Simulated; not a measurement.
# Os2LuSi2, a composed functional: a self-consistent calculation at fixed positions

Program: an electronic-structure code (development build), plane waves with its own PAW datasets. The cell is strained, with displaced atoms. It was generated, and needn't be a real material.

## Input

Lengths are in Å, energies in eV and positions fractional. Keys for the starting density, mixing and convergence are left out.

```yaml
crystal:
  lattice:
    - [0.054322, 4.095638, 0.008735]
    - [4.088651, 0.054322, -0.008096]
    - [2.080893, 2.06483, -4.756184]
  atoms:
    - { symbol: Os, position: [0.733333, 0.302094, 0.469114] }
    - { symbol: Os, position: [0.221423, 0.698805, 0.527924] }
    - { symbol: Lu, position: [0.036729, 0.953791, 0.025681] }
    - { symbol: Si, position: [0.482946, 0.380643, 0.221855] }
    - { symbol: Si, position: [0.585193, 0.621522, 0.774899] }
kpoints:
  mp_grid: { grid: [5, 5, 4], shift: [0.5, 0.0, 0.5] }
magnetization:
  spin_polarized: false
scf:
  occupations: { method: fermi_dirac }
  lower_state_search: "off"
hamiltonian:
  pseudopotentials: { kind: paw }
  xc: { exchange: { b88: 0.33, pbe: 0.67 }, correlation: lda }
basis:
  ecutwfc: 420
```

## Result

- Free energy: -39099.2332 eV per cell, -7819.8466 eV per atom (its zero depends on the PAW datasets)
- Energy extrapolated to zero smearing: -39099.1874 eV per cell
- Valence electrons: 65
- k-points at the start of the run: 50
- Spin: not polarised

Electrons near each atom are the smooth valence density's integral over a sphere (radii in Å: Os 1.40, Lu 1.40, Si 1.40). The spheres may overlap, only waves up to 11 Å⁻¹ are summed, and the values aren't ionic charges.

| Atom | Electrons |
|---|---|
| Os 1 | 15.50 |
| Os 2 | 15.18 |
| Lu 3 | 23.01 |
| Si 4 | 4.97 |
| Si 5 | 4.26 |

Long-wave Fourier components of the smooth valence density, as its integral over the cell times exp(-iG·r), in electrons:

| h k l | d, Å | Re | Im |
|---|---|---|---|
| 0 0 1 | 4.756 | -3.37 | -3.64 |
| 1 0 0 | 3.767 | 16.2 | -3.55 |
| 0 1 1 | 3.761 | 19.2 | 2.54 |
| 1 0 1 | 3.755 | 19.5 | -6.56 |
| 0 1 0 | 3.750 | 8.64 | 5.58 |
| 1 1 1 | 2.932 | 1.42 | -4.85 |
| 1 -1 0 | 2.855 | -0.28 | -11.2 |
| 1 0 -1 | 2.512 | 12.1 | -1.59 |
| 0 1 2 | 2.510 | 16.5 | -0.53 |
| 1 0 2 | 2.502 | 9.05 | -9.05 |
| 0 1 -1 | 2.501 | 21.6 | 6.57 |
| 1 1 0 | 2.496 | 29.5 | 2.68 |
| 1 1 2 | 2.496 | 29.0 | -1.53 |
| 1 -1 -1 | 2.454 | 28.8 | -3.47 |

This state isn't known to be the ground state.
